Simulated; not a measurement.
# V2P2, PBE +U: a self-consistent calculation at fixed positions

Program: an electronic-structure code (development build), plane waves with its own PAW datasets. The cell is a known structure type with other elements put in, at an estimated volume. It was generated, and needn't be a real material.

## Input

Lengths are in Å, energies in eV and positions fractional. Keys for the starting density, mixing and convergence are left out.

```yaml
crystal:
  lattice:
    - [4.98453204, 2.49226602, 2.49226602]
    - [2.49226602, 4.98453204, 2.49226602]
    - [2.49226602, 2.49226602, 4.98453204]
  atoms:
    - { symbol: V, position: [0.0, 0.0, 0.0], spin: 2.0 }
    - { symbol: V, position: [0.5, 0.5, 0.5], spin: -2.0 }
    - { symbol: P, position: [0.25, 0.25, 0.25] }
    - { symbol: P, position: [0.75, 0.75, 0.75] }
kpoints:
  mp_grid: { grid: [6, 6, 6], shift: [0.0, 0.0, 0.0] }
magnetization:
  spin_polarized: true
scf:
  occupations: { method: fermi_dirac }
hamiltonian:
  pseudopotentials: { kind: paw }
  xc: pbe
  hubbard:
    projectors: all-electron-ortho-atomic
    sites: [{ species: V, l: d, u_eff: 6.39 }]
basis:
  ecutwfc: 420
```

## Result

- Free energy: -7328.8720 eV per cell, -1832.2180 eV per atom (its zero depends on the PAW datasets)
- Energy extrapolated to zero smearing: -7328.8498 eV per cell
- Valence electrons: 36
- k-points at the start of the run: 112 (the crystal's symmetry wasn't imposed)
- Spin: collinear
- Total spin moment of the cell: about -0.8 μB

Electrons near each atom are the smooth valence density's integral over a sphere (radii in Å: V 1.40, P 1.39). The spheres may overlap, only waves up to 11 Å⁻¹ are summed, and the values aren't ionic charges. The spin moments are the program's own, from other spheres that don't overlap.

| Atom | Electrons | Spin moment, μB |
|---|---|---|
| V 1 | 12.16 | 2.17 |
| V 2 | 12.23 | -2.52 |
| P 3 | 4.83 | -0.08 |
| P 4 | 4.83 | -0.08 |

Long-wave Fourier components of the smooth valence density, as the integral over the cell of the density times exp(-iG·r), in electrons:

| h k l | d, Å | Re | Im |
|---|---|---|---|
| 1 1 1 | 5.756 | -0.05 | 0.00 |
| 0 0 1 | 3.006 | -0.05 | 0.00 |
| 0 1 0 | 3.006 | -0.05 | 0.00 |
| 1 0 0 | 3.006 | -0.05 | 0.00 |
| 2 2 2 | 2.878 | 12.8 | 0.00 |
| 0 1 1 | 2.878 | 12.9 | 0.00 |
| 1 0 1 | 2.878 | 12.8 | 0.00 |
| 1 1 0 | 2.878 | 12.8 | 0.00 |
| 1 1 2 | 2.492 | 16.6 | 0.00 |
| 1 2 1 | 2.492 | 16.6 | 0.00 |
| 2 1 1 | 2.492 | 16.4 | 0.00 |
| 2 2 1 | 2.287 | -0.14 | 0.00 |
| 1 2 2 | 2.287 | -0.02 | 0.00 |
| 2 1 2 | 2.287 | -0.14 | 0.00 |

This state isn't known to be the ground state.
